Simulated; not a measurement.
# InKRb2F6, r2SCAN: a self-consistent calculation at fixed positions

Program: an electronic-structure code (development build), plane waves with its own PAW datasets. The cell is strained, with displaced atoms. It was generated, and needn't be a real material.

## Input

Lengths are in Å, energies in eV and positions fractional. Keys for the starting density, mixing and convergence are left out.

```yaml
crystal:
  lattice:
    - [-0.012122, 4.549697, 4.509304]
    - [4.566203, 0.042821, 4.454361]
    - [4.60065, 4.529202, 0.008373]
  atoms:
    - { symbol: In, position: [0.001522, 0.99823, 0.984072] }
    - { symbol: K, position: [0.481381, 0.49775, 0.54017] }
    - { symbol: Rb, position: [0.251476, 0.252192, 0.241355] }
    - { symbol: Rb, position: [0.742983, 0.776513, 0.766238] }
    - { symbol: F, position: [0.241709, 0.215898, 0.750597] }
    - { symbol: F, position: [0.761651, 0.760987, 0.201253] }
    - { symbol: F, position: [0.770879, 0.198836, 0.249047] }
    - { symbol: F, position: [0.237208, 0.780696, 0.768503] }
    - { symbol: F, position: [0.239182, 0.779648, 0.214453] }
    - { symbol: F, position: [0.783896, 0.193796, 0.752435] }
kpoints:
  mp_grid: { grid: [4, 4, 4], shift: [0.0, 0.5, 0.0] }
magnetization:
  spin_polarized: false
scf:
  occupations: { method: gaussian, width: 0.268 }
  lower_state_search: "off"
hamiltonian:
  pseudopotentials: { kind: paw }
  xc: r2scan
basis:
  ecutwfc: 500
```

## Result

- Free energy: -18580.8277 eV per cell, -1858.0828 eV per atom (its zero depends on the PAW datasets)
- Energy extrapolated to zero smearing: -18580.8277 eV per cell
- Valence electrons: 82
- k-points at the start of the run: 32
- Spin: not polarised

Electrons near each atom are the smooth valence density's integral over a sphere (radii in Å: In 1.40, K 1.40, Rb 1.40, F 0.96). The spheres may overlap, only waves up to 11 Å⁻¹ are summed, and the values aren't ionic charges.

| Atom | Electrons |
|---|---|
| In 1 | 11.71 |
| K 2 | 7.98 |
| Rb 3 | 7.44 |
| Rb 4 | 7.45 |
| F 5 | 6.75 |
| F 6 | 6.73 |
| F 7 | 6.71 |
| F 8 | 6.77 |
| F 9 | 6.72 |
| F 10 | 6.76 |

Long-wave Fourier components of the smooth valence density, as the integral over the cell of the density times exp(-iG·r), in electrons:

| h k l | d, Å | Re | Im |
|---|---|---|---|
| 1 0 0 | 5.262 | 6.89 | -1.09 |
| 1 1 1 | 5.243 | 4.71 | 2.08 |
| 0 0 1 | 5.229 | 8.71 | 3.14 |
| 0 1 0 | 5.177 | 12.9 | 0.61 |
| 0 1 1 | 4.589 | 17.0 | 6.05 |
| 1 0 1 | 4.518 | 17.2 | 0.42 |
| 1 1 0 | 4.477 | 17.0 | 1.62 |
| 1 1 2 | 3.228 | 10.1 | 0.93 |
| 1 0 -1 | 3.221 | 10.8 | 0.92 |
| 1 -1 0 | 3.211 | 12.5 | 3.02 |
| 2 1 1 | 3.203 | 11.0 | -3.28 |
| 1 2 1 | 3.188 | 11.6 | -2.83 |
| 0 1 -1 | 3.158 | 11.4 | 2.54 |
| 0 1 2 | 2.765 | -1.59 | 4.68 |

This state isn't known to be the ground state.
